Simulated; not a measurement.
# Sn4O2Be4, a composed functional: a self-consistent calculation at fixed positions

Program: an electronic-structure code (development build), plane waves with its own PAW datasets. The cell is a known structure type with other elements put in, at an estimated volume, with no exact symmetry. It was generated, and needn't be a real material.

## Input

Lengths are in Å, energies in eV and positions fractional. Keys for the starting density, mixing and convergence are left out.

```yaml
crystal:
  lattice:
    - [3.99926697, 0.00969181, -0.02226667]
    - [0.00969181, 3.99589397, -0.03067083]
    - [-0.05494591, -0.07568399, 9.51531552]
  atoms:
    - { symbol: Sn, position: [0.252966, 0.230939, 0.372103] }
    - { symbol: Sn, position: [0.771928, 0.748896, 0.61776] }
    - { symbol: O, position: [0.25686, 0.225009, 0.74958] }
    - { symbol: O, position: [0.730708, 0.763184, 0.237486] }
    - { symbol: Be, position: [0.196654, 0.248686, 0.111285] }
    - { symbol: Be, position: [0.765875, 0.744357, 0.903779] }
    - { symbol: Sn, position: [0.812945, 0.184313, 0.964565] }
    - { symbol: Sn, position: [0.201017, 0.723058, 0.017534] }
    - { symbol: Be, position: [0.788794, 0.302468, 0.496551] }
    - { symbol: Be, position: [0.251696, 0.707795, 0.506283] }
kpoints:
  mp_grid: { grid: [5, 5, 2], shift: [0.0, 0.0, 0.5] }
magnetization:
  spin_polarized: false
scf:
  occupations: { method: gaussian, width: 0.1129 }
  lower_state_search: "off"
hamiltonian:
  pseudopotentials: { kind: paw }
  xc:
    exchange: { pbe: { weight: 1.0, kappa: 0.465, mu: 0.2706 } }
    correlation: { pbe: { weight: 1.0, beta: 0.0888 } }
basis:
  ecutwfc: 420
```

## Result

- Free energy: -25655.9754 eV per cell, -2565.5975 eV per atom (its zero depends on the PAW datasets)
- Energy extrapolated to zero smearing: -25655.9531 eV per cell
- Valence electrons: 76
- k-points at the start of the run: 25
- Spin: not polarised

Electrons near each atom are the smooth valence density's integral over a sphere (radii in Å: Sn 1.40, O 0.95, Be 1.31). The spheres may overlap, only waves up to 11 Å⁻¹ are summed, and the values aren't ionic charges.

| Atom | Electrons |
|---|---|
| Sn 1 | 12.41 |
| Sn 2 | 12.47 |
| O 3 | 5.32 |
| O 4 | 5.31 |
| Be 5 | 2.56 |
| Be 6 | 3.14 |
| Sn 7 | 12.93 |
| Sn 8 | 12.87 |
| Be 9 | 2.26 |
| Be 10 | 2.21 |

Long-wave Fourier components of the smooth valence density, as its integral over the cell times exp(-iG·r), in electrons:

| h k l | d, Å | Re | Im |
|---|---|---|---|
| 0 0 1 | 9.514 | 6.74 | 0.77 |
| 0 0 2 | 4.757 | 13.4 | 1.40 |
| 1 0 0 | 3.999 | 7.92 | -0.42 |
| 0 1 0 | 3.995 | 4.03 | 0.90 |
| 0 1 -1 | 3.704 | 3.46 | 0.31 |
| 1 0 -1 | 3.702 | 12.8 | -2.00 |
| 1 0 1 | 3.672 | -1.47 | 1.45 |
| 0 1 1 | 3.663 | 0.54 | 1.37 |
| 0 0 3 | 3.171 | 23.4 | 3.67 |
| 0 1 -2 | 3.083 | -20.9 | -0.41 |
| 1 0 -2 | 3.078 | -4.27 | 0.97 |
| 1 0 2 | 3.044 | 17.1 | -0.03 |
| 0 1 2 | 3.036 | 21.0 | 5.10 |
| 1 1 0 | 2.833 | -9.49 | 3.04 |

This state isn't known to be the ground state.
